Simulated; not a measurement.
# Cu2Co2Cl2, PBE with spin-orbit coupling: a self-consistent calculation at fixed positions

Program: an electronic-structure code (development build), plane waves with its own PAW datasets. The cell is a known structure type with other elements put in, at an estimated volume. It was generated, and needn't be a real material.

## Input

Lengths are in Å, energies in eV and positions fractional. Keys for the starting density, mixing and convergence are left out.

```yaml
crystal:
  lattice:
    - [3.8203809, 0.0, 0.0]
    - [0.0, 3.36193535, 0.0]
    - [0.0, 0.0, 7.79357633]
  atoms:
    - { symbol: Cu, position: [0.0, 0.5, 0.097], spin: 1, spin_axis: [1.0, 0.0, 0.0] }
    - { symbol: Cu, position: [0.5, 0.0, 0.903], spin: 1, spin_axis: [1.0, 0.0, 0.0] }
    - { symbol: Co, position: [0.0, 0.0, 0.917], spin: 3, spin_axis: [1.0, 0.0, 0.0] }
    - { symbol: Co, position: [0.5, 0.5, 0.083], spin: 3, spin_axis: [1.0, 0.0, 0.0] }
    - { symbol: Cl, position: [0.0, 0.0, 0.305] }
    - { symbol: Cl, position: [0.5, 0.5, 0.695] }
kpoints:
  mp_grid: { grid: [5, 5, 3], shift: [0.5, 0.5, 0.0] }
magnetization:
  noncollinear: true
  spin_orbit: true
scf:
  occupations: { method: fermi_dirac }
hamiltonian:
  pseudopotentials: { kind: paw_fr }
  xc: pbe
basis:
  ecutwfc: 420
```

## Result

- Free energy: -25654.2637 eV per cell, -4275.7106 eV per atom (its zero depends on the PAW datasets)
- Energy extrapolated to zero smearing: -25654.1506 eV per cell
- Valence electrons: 86
- k-points at the start of the run: 18
- Spin: spinor wavefunctions
- Total spin moment of the cell: about (3.8, 0.0, 0.0) μB

Electrons near each atom are the smooth valence density's integral over a sphere (radii in Å: Cu 1.40, Co 1.39, Cl 1.28). The spheres may overlap, only waves up to 11 Å⁻¹ are summed, and the values aren't ionic charges. The spin moments are the program's own, under a smooth weight round each atom that overlaps its neighbours', so an atom can show some of a neighbour's spin and they needn't add up to the total.

| Atom | Electrons | Spin moment (x, y, z), μB |
|---|---|---|
| Cu 1 | 20.22 | 0.43, 0.00, 0.00 |
| Cu 2 | 20.22 | 0.43, 0.00, 0.00 |
| Co 3 | 17.79 | 1.51, 0.00, 0.00 |
| Co 4 | 17.79 | 1.51, 0.00, 0.00 |
| Cl 5 | 6.22 | 0.05, 0.00, 0.00 |
| Cl 6 | 6.22 | 0.05, 0.00, 0.00 |

Long-wave Fourier components of the smooth valence density, as its integral over the cell times exp(-iG·r), in electrons:

| h k l | d, Å | Re | Im |
|---|---|---|---|
| 0 0 1 | 7.794 | 53.4 | 0.00 |
| 0 0 2 | 3.897 | 18.4 | 0.00 |
| 1 0 1 | 3.430 | 0.00 | -12.0 |
| 1 0 -1 | 3.430 | 0.00 | 12.0 |
| 0 1 1 | 3.087 | 0.00 | 22.6 |
| 0 1 -1 | 3.087 | 0.00 | -22.6 |
| 1 0 2 | 2.728 | 0.00 | -1.64 |
| 1 0 -2 | 2.728 | 0.00 | 1.64 |
| 0 0 3 | 2.598 | -1.58 | 0.00 |
| 0 1 2 | 2.546 | 0.00 | 48.2 |
| 0 1 -2 | 2.546 | 0.00 | -48.2 |
| 1 1 0 | 2.524 | 1.46 | 0.00 |
| 1 -1 0 | 2.524 | 1.46 | 0.00 |
| 1 1 1 | 2.401 | -3.51 | 0.00 |

This state isn't known to be the ground state.
